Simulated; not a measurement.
# Tm2C4, a composed functional: a self-consistent calculation at fixed positions

Program: an electronic-structure code (development build), plane waves with its own PAW datasets. The cell is a known structure type with other elements put in, then strained and with its atoms displaced. It was generated, and needn't be a real material.

## Input

Lengths are in Å, energies in eV and positions fractional. Keys for the starting density, mixing and convergence are left out.

```yaml
crystal:
  lattice:
    - [-0.014426, 4.36486, 4.363225]
    - [4.349566, -0.00592, 4.35472]
    - [4.354971, 4.361759, -0.011325]
  atoms:
    - { symbol: Tm, position: [0.989689, 0.00013, 0.956044] }
    - { symbol: Tm, position: [0.265477, 0.234613, 0.237744] }
    - { symbol: C, position: [0.645067, 0.563601, 0.621857] }
    - { symbol: C, position: [0.10207, 0.63275, 0.596099] }
    - { symbol: C, position: [0.623393, 0.595898, 0.135383] }
    - { symbol: C, position: [0.585802, 0.12263, 0.622902] }
kpoints:
  mp_grid: { grid: [4, 4, 4], shift: [0.0, 0.5, 0.0] }
magnetization:
  spin_polarized: false
scf:
  occupations: { method: gaussian, width: 0.0121 }
  lower_state_search: "off"
hamiltonian:
  pseudopotentials: { kind: paw }
  xc: { exchange: rpw86, correlation: pbe }
basis:
  ecutwfc: 420
```

## Result

- Free energy: -26956.1180 eV per cell, -4492.6863 eV per atom (its zero depends on the PAW datasets)
- Energy extrapolated to zero smearing: -26956.1142 eV per cell
- Valence electrons: 62
- k-points at the start of the run: 32
- Spin: not polarised

Electrons near each atom are the smooth valence density's integral over a sphere (radii in Å: Tm 1.40, C 1.06). The spheres may overlap, only waves up to 11 Å⁻¹ are summed, and the values aren't ionic charges.

| Atom | Electrons |
|---|---|
| Tm 1 | 20.64 |
| Tm 2 | 20.64 |
| C 3 | 2.95 |
| C 4 | 2.93 |
| C 5 | 2.93 |
| C 6 | 2.95 |

Long-wave Fourier components of the smooth valence density, as its integral over the cell times exp(-iG·r), in electrons:

| h k l | d, Å | Re | Im |
|---|---|---|---|
| 1 0 0 | 5.048 | 12.9 | -13.4 |
| 0 0 1 | 5.044 | 14.8 | -10.0 |
| 0 1 0 | 5.035 | 15.6 | -16.0 |
| 1 1 1 | 5.026 | 13.1 | 20.3 |
| 1 0 1 | 4.366 | -1.44 | 6.57 |
| 1 1 0 | 4.365 | 0.25 | 1.25 |
| 0 1 1 | 4.359 | 0.76 | 2.10 |
| 1 0 -1 | 3.091 | 31.3 | -6.02 |
| 1 -1 0 | 3.088 | 31.4 | -4.46 |
| 0 1 -1 | 3.088 | 31.2 | -4.36 |
| 2 1 1 | 3.086 | 30.5 | 6.13 |
| 1 1 2 | 3.082 | 28.6 | 12.5 |
| 1 2 1 | 3.077 | 31.2 | 7.17 |
| 2 1 0 | 2.635 | 18.5 | 19.3 |

This state isn't known to be the ground state.
